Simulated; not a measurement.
# LaPb3, PBE: a self-consistent calculation at fixed positions

Program: an electronic-structure code (development build), plane waves with its own PAW datasets. The cell is a known structure type with other elements put in, at an estimated volume. It was generated, and needn't be a real material.

## Input

Lengths are in Å, energies in eV and positions fractional. Keys for the starting density, mixing and convergence are left out.

```yaml
crystal:
  lattice:
    - [4.845377, 0.0, 0.0]
    - [0.0, 4.845377, 0.0]
    - [0.0, 0.0, 4.845377]
  atoms:
    - { symbol: La, position: [0.0, 0.0, 0.0] }
    - { symbol: Pb, position: [0.0, 0.5, 0.5] }
    - { symbol: Pb, position: [0.5, 0.0, 0.5] }
    - { symbol: Pb, position: [0.5, 0.5, 0.0] }
kpoints:
  mp_grid: { grid: [4, 4, 4], shift: [0.5, 0.5, 0.5] }
magnetization:
  spin_polarized: false
scf:
  occupations: { method: fermi_dirac }
  lower_state_search: "off"
hamiltonian:
  pseudopotentials: { kind: paw }
  xc: pbe
basis:
  ecutwfc: 420
```

## Result

- Free energy: -41971.1037 eV per cell, -10492.7759 eV per atom (its zero depends on the PAW datasets)
- Energy extrapolated to zero smearing: -41971.0677 eV per cell
- Valence electrons: 53
- k-points at the start of the run: 4
- Spin: not polarised

Electrons near each atom are the smooth valence density's integral over a sphere (radii in Å: La 1.40, Pb 1.40). The spheres may overlap, only waves up to 11 Å⁻¹ are summed, and the values aren't ionic charges.

| Atom | Electrons |
|---|---|
| La 1 | 8.26 |
| Pb 2 | 12.08 |
| Pb 3 | 12.08 |
| Pb 4 | 12.08 |

Long-wave Fourier components of the smooth valence density, as its integral over the cell times exp(-iG·r), in electrons:

| h k l | d, Å | Re | Im |
|---|---|---|---|
| 0 0 1 | 4.845 | -3.57 | 0.00 |
| 0 1 0 | 4.845 | -3.57 | 0.00 |
| 1 0 0 | 4.845 | -3.57 | 0.00 |
| 0 1 1 | 3.426 | -3.67 | 0.00 |
| 0 1 -1 | 3.426 | -3.67 | 0.00 |
| 1 0 1 | 3.426 | -3.67 | 0.00 |
| 1 0 -1 | 3.426 | -3.67 | 0.00 |
| 1 1 0 | 3.426 | -3.67 | 0.00 |
| 1 -1 0 | 3.426 | -3.67 | 0.00 |
| 1 1 1 | 2.797 | 24.2 | 0.00 |
| 1 1 -1 | 2.797 | 24.2 | 0.00 |
| 1 -1 1 | 2.797 | 24.2 | 0.00 |
| 1 -1 -1 | 2.797 | 24.2 | 0.00 |
| 0 0 2 | 2.423 | 19.8 | 0.00 |

This state isn't known to be the ground state.
